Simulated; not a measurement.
# Pb4Hf2Se6, a composed functional: a self-consistent calculation at fixed positions

Program: an electronic-structure code (development build), plane waves with its own PAW datasets. The cell is a known structure type with other elements put in, at an estimated volume, with no exact symmetry. It was generated, and needn't be a real material.

## Input

Lengths are in Å, energies in eV and positions fractional. Keys for the starting density, mixing and convergence are left out.

```yaml
crystal:
  lattice:
    - [8.04501449, -0.04090936, -0.13540471]
    - [-0.01947152, 3.93905804, -0.04382334]
    - [-1.53101456, -0.11203503, 10.54259387]
  atoms:
    - { symbol: Pb, position: [0.065976, 0.314573, 0.643079] }
    - { symbol: Pb, position: [0.959041, 0.749412, 0.340976] }
    - { symbol: Pb, position: [0.747265, 0.219024, 0.00053] }
    - { symbol: Pb, position: [0.244188, 0.731791, 0.990652] }
    - { symbol: Hf, position: [0.410114, 0.264223, 0.343372] }
    - { symbol: Hf, position: [0.575454, 0.73652, 0.651898] }
    - { symbol: Se, position: [0.119462, 0.153655, 0.19111] }
    - { symbol: Se, position: [0.882219, 0.749577, 0.832162] }
    - { symbol: Se, position: [0.475908, 0.314212, 0.787377] }
    - { symbol: Se, position: [0.564954, 0.749634, 0.210487] }
    - { symbol: Se, position: [0.685245, 0.285959, 0.507102] }
    - { symbol: Se, position: [0.300739, 0.742343, 0.504124] }
kpoints:
  mp_grid: { grid: [3, 5, 2], shift: [0.0, 0.0, 0.5] }
magnetization:
  spin_polarized: false
scf:
  occupations: { method: fermi_dirac }
  lower_state_search: "off"
hamiltonian:
  pseudopotentials: { kind: paw }
  xc: { exchange: { b88: 0.73, pbe: 0.27 }, correlation: pbesol }
basis:
  ecutwfc: 420
```

## Result

- Free energy: -112250.9132 eV per cell, -9354.2428 eV per atom (its zero depends on the PAW datasets)
- Energy extrapolated to zero smearing: -112250.8006 eV per cell
- Valence electrons: 204
- k-points at the start of the run: 15
- Spin: not polarised

Electrons near each atom are the smooth valence density's integral over a sphere (radii in Å: Pb 1.40, Hf 1.40, Se 1.40). The spheres may overlap, only waves up to 11 Å⁻¹ are summed, and the values aren't ionic charges.

| Atom | Electrons |
|---|---|
| Pb 1 | 11.86 |
| Pb 2 | 11.93 |
| Pb 3 | 11.87 |
| Pb 4 | 11.85 |
| Hf 5 | 23.84 |
| Hf 6 | 24.04 |
| Se 7 | 15.08 |
| Se 8 | 14.97 |
| Se 9 | 15.19 |
| Se 10 | 14.99 |
| Se 11 | 15.21 |
| Se 12 | 15.22 |

Long-wave Fourier components of the smooth valence density, as its integral over the cell times exp(-iG·r), in electrons:

| h k l | d, Å | Re | Im |
|---|---|---|---|
| 0 0 1 | 10.513 | -27.5 | -0.28 |
| 1 0 0 | 7.941 | -35.3 | -0.62 |
| 1 0 -1 | 6.891 | 45.8 | 8.43 |
| 1 0 1 | 5.898 | 0.71 | 1.06 |
| 0 0 2 | 5.257 | -15.4 | 0.34 |
| 1 0 -2 | 4.748 | 3.63 | -3.87 |
| 1 0 2 | 4.091 | 12.2 | 3.50 |
| 2 0 0 | 3.971 | 20.1 | -8.66 |
| 0 1 0 | 3.938 | -7.82 | 4.42 |
| 2 0 -1 | 3.929 | -16.8 | -0.74 |
| 0 1 -1 | 3.716 | 25.2 | 16.5 |
| 0 1 1 | 3.661 | -6.02 | -11.6 |
| 1 -1 0 | 3.547 | 17.0 | -4.89 |
| 2 0 1 | 3.532 | -10.4 | 4.79 |

This state isn't known to be the ground state.
